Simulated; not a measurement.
# ZrSnPd2, a composed functional: a self-consistent calculation at fixed positions

Program: an electronic-structure code (development build), plane waves with its own PAW datasets. The cell is a known structure type with other elements put in, then strained and with its atoms displaced. It was generated, and needn't be a real material.

## Input

Lengths are in Å, energies in eV and positions fractional. Keys for the starting density, mixing and convergence are left out.

```yaml
crystal:
  lattice:
    - [0.019435, 3.241185, 3.225722]
    - [3.273661, 0.027842, 3.217314]
    - [3.264928, 3.224044, 0.036575]
  atoms:
    - { symbol: Zr, position: [0.467184, 0.434459, 0.525795] }
    - { symbol: Sn, position: [0.934535, 0.071859, 0.040871] }
    - { symbol: Pd, position: [0.26394, 0.235567, 0.264332], spin: 1.0 }
    - { symbol: Pd, position: [0.792101, 0.706593, 0.737512], spin: 1.0 }
kpoints:
  mp_grid: { grid: [3, 3, 3], shift: [0, 0, 0] }
magnetization:
  spin_polarized: true
scf:
  occupations: { method: gaussian, width: 0.0169 }
hamiltonian:
  pseudopotentials: { kind: paw }
  xc: { preset: r2scan0, exx: 0.28 }
basis:
  ecutwfc: 500
```

## Result

The hybrid ran on the mesh above. Its free energy and density were then corrected to a 5×5×5 mesh, by adding the change that an r2SCAN run showed between the two meshes.

- Free energy: -24203.4458 eV per cell, -6050.8615 eV per atom (its zero depends on the PAW datasets)
- Valence electrons: 62
- k-points at the start of the run: 14
- Spin: collinear, with every site's spin moment under 0.01 μB

Electrons near each atom are the smooth valence density's integral over a sphere (radii in Å: Zr 1.40, Sn 1.40, Pd 1.40). The spheres may overlap, only waves up to 11 Å⁻¹ are summed, and the values aren't ionic charges.

| Atom | Electrons |
|---|---|
| Zr 1 | 10.17 |
| Sn 2 | 12.70 |
| Pd 3 | 17.71 |
| Pd 4 | 17.78 |

Long-wave Fourier components of the smooth valence density, as the integral over the cell of the density times exp(-iG·r), in electrons:

| h k l | d, Å | Re | Im |
|---|---|---|---|
| 1 1 1 | 3.759 | 5.05 | -6.10 |
| 1 0 0 | 3.729 | 4.04 | 1.92 |
| 0 1 0 | 3.715 | -0.44 | -7.58 |
| 0 0 1 | 3.702 | -0.15 | -1.24 |
| 0 1 1 | 3.260 | -11.3 | -8.43 |
| 1 0 1 | 3.218 | -9.42 | 6.14 |
| 1 1 0 | 3.203 | -10.9 | 3.23 |
| 1 2 1 | 2.295 | 24.4 | 2.02 |
| 1 1 2 | 2.294 | 26.7 | -2.20 |
| 1 -1 0 | 2.287 | 24.2 | -2.34 |
| 2 1 1 | 2.286 | 26.8 | -0.05 |
| 1 0 -1 | 2.275 | 25.6 | 2.18 |
| 0 1 -1 | 2.255 | 26.4 | 4.22 |
| 1 2 2 | 1.969 | -3.33 | -6.93 |

This state isn't known to be the ground state.
